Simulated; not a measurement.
# Tm4Si2P4, a composed functional: a self-consistent calculation at fixed positions

Program: an electronic-structure code (development build), plane waves with its own PAW datasets. The cell is a known structure type with other elements put in, at an estimated volume. It was generated, and needn't be a real material.

## Input

Lengths are in Å, energies in eV and positions fractional. Keys for the starting density, mixing and convergence are left out.

```yaml
crystal:
  lattice:
    - [0.0, 0.0, 5.468362]
    - [6.233985, -3.292843, 2.734181]
    - [6.233985, 3.292843, -2.734181]
  atoms:
    - { symbol: Tm, position: [0.3364, 0.0147, 0.6875] }
    - { symbol: Tm, position: [0.6636, 0.9853, 0.3125] }
    - { symbol: Tm, position: [0.1636, 0.6875, 0.0147] }
    - { symbol: Tm, position: [0.8364, 0.3125, 0.9853] }
    - { symbol: Si, position: [0.25, 0.5, 0.5] }
    - { symbol: Si, position: [0.75, 0.5, 0.5] }
    - { symbol: P, position: [0.348, 0.7393, 0.4353] }
    - { symbol: P, position: [0.652, 0.2607, 0.5647] }
    - { symbol: P, position: [0.152, 0.4353, 0.7393] }
    - { symbol: P, position: [0.848, 0.5647, 0.2607] }
kpoints:
  mp_grid: { grid: [4, 3, 3], shift: [0.5, 0.0, 0.0] }
magnetization:
  spin_polarized: false
scf:
  occupations: { method: cold, width: 0.0946 }
  lower_state_search: "off"
hamiltonian:
  pseudopotentials: { kind: paw }
  xc: { exchange: slater, correlation: lda }
basis:
  ecutwfc: 420
```

## Result

- Free energy: -54849.6775 eV per cell, -5484.9678 eV per atom (its zero depends on the PAW datasets)
- Energy extrapolated to zero smearing: -54849.7891 eV per cell
- Valence electrons: 120
- k-points at the start of the run: 12
- Spin: not polarised

Electrons near each atom are the smooth valence density's integral over a sphere (radii in Å: Tm 1.40, Si 1.40, P 1.39). The spheres may overlap, only waves up to 11 Å⁻¹ are summed, and the values aren't ionic charges.

| Atom | Electrons |
|---|---|
| Tm 1 | 20.83 |
| Tm 2 | 20.83 |
| Tm 3 | 20.83 |
| Tm 4 | 20.83 |
| Si 5 | 5.08 |
| Si 6 | 5.08 |
| P 7 | 5.11 |
| P 8 | 5.11 |
| P 9 | 5.11 |
| P 10 | 5.11 |

Long-wave Fourier components of the smooth valence density, as its integral over the cell times exp(-iG·r), in electrons:

| h k l | d, Å | Re | Im |
|---|---|---|---|
| 0 1 1 | 6.234 | -11.1 | 0.00 |
| 0 0 1 | 5.823 | 11.5 | 0.00 |
| 0 1 0 | 5.823 | 11.5 | 0.00 |
| 0 1 2 | 3.515 | -36.2 | 0.00 |
| 0 2 1 | 3.515 | -36.2 | 0.00 |
| 1 0 -2 | 3.487 | 48.9 | 0.00 |
| 1 1 1 | 3.487 | 48.9 | 0.00 |
| 1 2 0 | 3.487 | -48.9 | 0.00 |
| 1 -1 -1 | 3.487 | -48.9 | 0.00 |
| 0 1 -1 | 3.293 | -31.0 | 0.00 |
| 0 2 2 | 3.117 | -55.3 | 0.00 |
| 0 0 2 | 2.912 | 9.64 | 0.00 |
| 0 2 0 | 2.912 | 9.64 | 0.00 |
| 1 0 1 | 2.751 | 45.7 | 0.00 |

This state isn't known to be the ground state.
